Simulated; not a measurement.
# TbO2, r2SCAN +U with spin-orbit coupling: a self-consistent calculation at fixed positions

Program: an electronic-structure code (development build), plane waves with its own PAW datasets. The cell is a known structure type with other elements put in, at an estimated volume. It was generated, and needn't be a real material.

## Input

Lengths are in Å, energies in eV and positions fractional. Keys for the starting density, mixing and convergence are left out.

```yaml
crystal:
  lattice:
    - [0.0, 2.5528086, 2.5528086]
    - [2.5528086, 0.0, 2.5528086]
    - [2.5528086, 2.5528086, 0.0]
  atoms:
    - { symbol: Tb, position: [0.0, 0.0, 0.0] }
    - { symbol: O, position: [0.25, 0.25, 0.25] }
    - { symbol: O, position: [0.75, 0.75, 0.75] }
kpoints:
  mp_grid: { grid: [6, 6, 6], shift: [0.0, 0.0, 0.0] }
magnetization:
  noncollinear: true
  spin_orbit: true
scf:
  occupations: { method: fermi_dirac }
hamiltonian:
  pseudopotentials: { kind: paw_fr }
  xc: r2scan
  hubbard:
    projectors: all-electron-ortho-atomic
    sites: [{ species: Tb, l: f, u_eff: 7.0 }]
basis:
  ecutwfc: 500
```

## Result

- Free energy: -11070.8266 eV per cell, -3690.2755 eV per atom (its zero depends on the PAW datasets)
- Energy extrapolated to zero smearing: -11070.7657 eV per cell
- Valence electrons: 31
- k-points at the start of the run: 112 (the crystal's symmetry wasn't imposed)
- Spin: spinor wavefunctions, with every site's spin moment under 0.01 μB

Electrons near each atom are the smooth valence density's integral over a sphere (radii in Å: Tb 1.40, O 0.95). The spheres may overlap, only waves up to 11 Å⁻¹ are summed, and the values aren't ionic charges.

| Atom | Electrons |
|---|---|
| Tb 1 | 17.25 |
| O 2 | 5.76 |
| O 3 | 5.76 |

Eigenvalues of the Hubbard occupation matrices (spin and orbital together):

- Tb 1 4f: 0.01 0.01 0.01 0.01 0.03 0.03 0.98 0.98 0.99 0.99 0.99 0.99 1.00 1.00

Long-wave Fourier components of the smooth valence density, as its integral over the cell times exp(-iG·r), in electrons:

| h k l | d, Å | Re | Im |
|---|---|---|---|
| 0 0 1 | 2.948 | 11.4 | 0.00 |
| 0 1 0 | 2.948 | 11.4 | 0.00 |
| 1 0 0 | 2.948 | 11.4 | 0.00 |
| 1 1 1 | 2.948 | 11.4 | 0.00 |
| 0 1 1 | 2.553 | 2.01 | 0.00 |
| 1 0 1 | 2.553 | 2.01 | 0.00 |
| 1 1 0 | 2.553 | 2.01 | 0.00 |
| 1 2 1 | 1.805 | 11.7 | 0.00 |
| 2 1 1 | 1.805 | 11.7 | 0.00 |
| 0 1 -1 | 1.805 | 11.7 | 0.00 |
| 1 0 -1 | 1.805 | 11.7 | 0.00 |
| 1 1 2 | 1.805 | 11.7 | 0.00 |
| 1 -1 0 | 1.805 | 11.7 | 0.00 |
| 0 1 2 | 1.539 | 4.85 | 0.00 |

A later search on this cell and these settings reached a state 2162 meV per atom lower, so the state above isn't the ground state. An open f shell has many self-consistent states, and a run often ends in a higher one.
